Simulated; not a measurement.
# Hg4Yb4, PBE: a self-consistent calculation at fixed positions

Program: an electronic-structure code (development build), plane waves with its own PAW datasets. The cell is a slab in vacuum. It was generated, and needn't be a real material.

## Input

Lengths are in Å, energies in eV and positions fractional. Keys for the starting density, mixing and convergence are left out.

```yaml
crystal:
  lattice:
    - [3.848591, 0.0, 0.0]
    - [0.015005, 3.628471, 0.0]
    - [0.0, 0.0, 26.201409]
  atoms:
    - { symbol: Hg, position: [0.016488, 0.031479, 0.109143] }
    - { symbol: Hg, position: [0.016347, 0.0667, 0.252226] }
    - { symbol: Hg, position: [0.998891, 0.137359, 0.400063] }
    - { symbol: Hg, position: [0.05283, 0.121296, 0.521358] }
    - { symbol: Yb, position: [0.478512, 0.544315, 0.044295] }
    - { symbol: Yb, position: [0.606569, 0.614001, 0.176924] }
    - { symbol: Yb, position: [0.455465, 0.559362, 0.31858] }
    - { symbol: Yb, position: [0.473906, 0.600814, 0.456317] }
kpoints:
  mp_grid: { grid: [5, 5, 1], shift: [0.5, 0.5, 0.0] }
magnetization:
  spin_polarized: false
scf:
  occupations: { method: fermi_dirac }
  lower_state_search: "off"
hamiltonian:
  pseudopotentials: { kind: paw }
  xc: pbe
basis:
  ecutwfc: 420
```

## Result

- Free energy: -110436.1305 eV per cell, -13804.5163 eV per atom (its zero depends on the PAW datasets)
- Energy extrapolated to zero smearing: -110435.9107 eV per cell
- Valence electrons: 176
- k-points at the start of the run: 13
- Spin: not polarised

Electrons near each atom are the smooth valence density's integral over a sphere (radii in Å: Hg 1.40, Yb 1.40). The spheres may overlap, only waves up to 11 Å⁻¹ are summed, and the values aren't ionic charges.

| Atom | Electrons |
|---|---|
| Hg 1 | 18.73 |
| Hg 2 | 18.67 |
| Hg 3 | 18.71 |
| Hg 4 | 18.57 |
| Yb 5 | 22.01 |
| Yb 6 | 22.06 |
| Yb 7 | 22.01 |
| Yb 8 | 22.11 |

Long-wave Fourier components of the smooth valence density, as the integral over the cell of the density times exp(-iG·r), in electrons:

| h k l | d, Å | Re | Im |
|---|---|---|---|
| 0 0 1 | 26.201 | -20.1 | -97.5 |
| 0 0 2 | 13.101 | 19.5 | -6.22 |
| 0 0 3 | 8.734 | -20.2 | -31.2 |
| 0 0 4 | 6.550 | 12.6 | -7.26 |
| 0 0 5 | 5.240 | -16.0 | -17.2 |
| 0 0 6 | 4.367 | 4.53 | -3.29 |
| 1 0 0 | 3.849 | -10.8 | -6.95 |
| 1 0 1 | 3.808 | -11.1 | 19.7 |
| 1 0 -1 | 3.808 | -15.9 | 2.95 |
| 0 0 7 | 3.743 | 1.73 | -16.2 |
| 1 0 2 | 3.692 | 5.92 | -16.9 |
| 1 0 -2 | 3.692 | -14.8 | -6.27 |
| 0 1 0 | 3.628 | -15.6 | 4.73 |
| 0 1 1 | 3.594 | -0.41 | 23.6 |

This state isn't known to be the ground state.
